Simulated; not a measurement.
# W2O8Pb2, PBEsol: a self-consistent calculation at fixed positions

Program: an electronic-structure code (development build), plane waves with its own PAW datasets. The cell matches entry 1527935 of the Crystallography Open Database, at 1.012 times its volume per atom.

## Input

Lengths are in Å, energies in eV and positions fractional. Keys for the starting density, mixing and convergence are left out.

```yaml
crystal:
  lattice:
    - [-2.76121066, 2.76121066, 6.08470421]
    - [2.76121066, -2.76121066, 6.08470421]
    - [2.76121066, 2.76121066, -6.08470421]
  atoms:
    - { symbol: W, position: [0.375, 0.125, 0.25] }
    - { symbol: W, position: [0.625, 0.875, 0.75] }
    - { symbol: O, position: [0.79, 0.61, 0.622] }
    - { symbol: O, position: [0.11, 0.988, 0.82] }
    - { symbol: O, position: [0.488, 0.168, 0.878] }
    - { symbol: O, position: [0.668, 0.29, 0.68] }
    - { symbol: O, position: [0.21, 0.39, 0.378] }
    - { symbol: O, position: [0.89, 0.012, 0.18] }
    - { symbol: O, position: [0.512, 0.832, 0.122] }
    - { symbol: O, position: [0.332, 0.71, 0.32] }
    - { symbol: Pb, position: [0.875, 0.625, 0.25] }
    - { symbol: Pb, position: [0.125, 0.375, 0.75] }
kpoints:
  mp_grid: { grid: [4, 4, 5], shift: [0.5, 0.5, 0.0] }
magnetization:
  spin_polarized: false
scf:
  occupations: { method: cold, width: 0.0804 }
  lower_state_search: "off"
hamiltonian:
  pseudopotentials: { kind: paw }
  xc: pbesol
basis:
  ecutwfc: 420
```

## Result

- Free energy: -48500.5757 eV per cell, -4041.7146 eV per atom (its zero depends on the PAW datasets)
- Energy extrapolated to zero smearing: -48500.5759 eV per cell
- Valence electrons: 104
- k-points at the start of the run: 40
- Spin: not polarised

Electrons near each atom are the smooth valence density's integral over a sphere (radii in Å: W 1.40, O 0.95, Pb 1.40). The spheres may overlap, only waves up to 11 Å⁻¹ are summed, and the values aren't ionic charges.

| Atom | Electrons |
|---|---|
| W 1 | 14.33 |
| W 2 | 14.33 |
| O 3 | 5.77 |
| O 4 | 5.77 |
| O 5 | 5.77 |
| O 6 | 5.77 |
| O 7 | 5.77 |
| O 8 | 5.77 |
| O 9 | 5.77 |
| O 10 | 5.77 |
| Pb 11 | 11.89 |
| Pb 12 | 11.89 |

Long-wave Fourier components of the smooth valence density, as its integral over the cell times exp(-iG·r), in electrons:

| h k l | d, Å | Re | Im |
|---|---|---|---|
| 0 1 0 | 5.029 | 4.97 | 0.00 |
| 0 1 -1 | 5.029 | 4.97 | 0.00 |
| 1 0 0 | 5.029 | -4.97 | 0.00 |
| 1 0 -1 | 5.029 | 4.97 | 0.00 |
| 2 0 -1 | 3.286 | -27.8 | 0.00 |
| 0 2 -1 | 3.286 | 27.8 | 0.00 |
| 1 1 0 | 3.286 | -27.8 | 0.00 |
| 1 1 -2 | 3.286 | 27.8 | 0.00 |
| 1 2 -2 | 3.269 | 7.55 | 0.00 |
| 1 2 -1 | 3.269 | -7.55 | 0.00 |
| 2 1 -2 | 3.269 | -7.54 | 0.00 |
| 2 1 -1 | 3.269 | -7.55 | 0.00 |
| 2 2 -2 | 3.042 | -64.2 | 0.00 |
| 1 -1 1 | 2.761 | -5.31 | 0.00 |

This state isn't known to be the ground state.
